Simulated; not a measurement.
# PrAg, r2SCAN: a self-consistent calculation at fixed positions

Program: an electronic-structure code (development build), plane waves with its own PAW datasets. The cell is strained, with displaced atoms. It was generated, and needn't be a real material.

## Input

Lengths are in Å, energies in eV and positions fractional. Keys for the starting density, mixing and convergence are left out.

```yaml
crystal:
  lattice:
    - [3.871627, -0.040734, 0.078099]
    - [-0.040734, 3.907138, 0.081798]
    - [0.078099, 0.081798, 3.784108]
  atoms:
    - { symbol: Pr, position: [0.497827, 0.514215, 0.485594] }
    - { symbol: Ag, position: [0.024659, 0.986901, 0.013022] }
kpoints:
  mp_grid: { grid: [5, 5, 5], shift: [0.0, 0.5, 0.0] }
magnetization:
  spin_polarized: false
scf:
  occupations: { method: gaussian, width: 0.0117 }
  lower_state_search: standard
hamiltonian:
  pseudopotentials: { kind: paw }
  xc: r2scan
basis:
  ecutwfc: 500
```

## Result

- Free energy: -14551.2942 eV per cell, -7275.6471 eV per atom (its zero depends on the PAW datasets)
- Energy extrapolated to zero smearing: -14551.2940 eV per cell
- Valence electrons: 32
- k-points at the start of the run: 63
- Spin: not polarised

Electrons near each atom are the smooth valence density's integral over a sphere (radii in Å: Pr 1.40, Ag 1.40). The spheres may overlap, only waves up to 11 Å⁻¹ are summed, and the values aren't ionic charges.

| Atom | Electrons |
|---|---|
| Pr 1 | 10.32 |
| Ag 2 | 18.07 |

Long-wave Fourier components of the smooth valence density, as its integral over the cell times exp(-iG·r), in electrons:

| h k l | d, Å | Re | Im |
|---|---|---|---|
| 0 1 0 | 3.904 | 7.29 | 1.90 |
| 1 0 0 | 3.869 | 7.14 | -2.39 |
| 0 0 1 | 3.779 | 7.30 | -1.86 |
| 1 -1 0 | 2.779 | 16.5 | -2.29 |
| 0 1 1 | 2.776 | 16.8 | 0.01 |
| 1 0 1 | 2.761 | 16.4 | -2.27 |
| 1 1 0 | 2.718 | 16.4 | -1.21 |
| 0 1 -1 | 2.659 | 15.8 | 1.05 |
| 1 0 -1 | 2.649 | 16.0 | -1.18 |
| 1 1 1 | 2.271 | 6.03 | -1.55 |
| 1 -1 -1 | 2.240 | 5.98 | -1.52 |
| 1 -1 1 | 2.238 | 5.66 | -3.66 |
| 1 1 -1 | 2.147 | 5.99 | 0.60 |
| 0 2 0 | 1.952 | 10.2 | 0.93 |

This state isn't known to be the ground state.
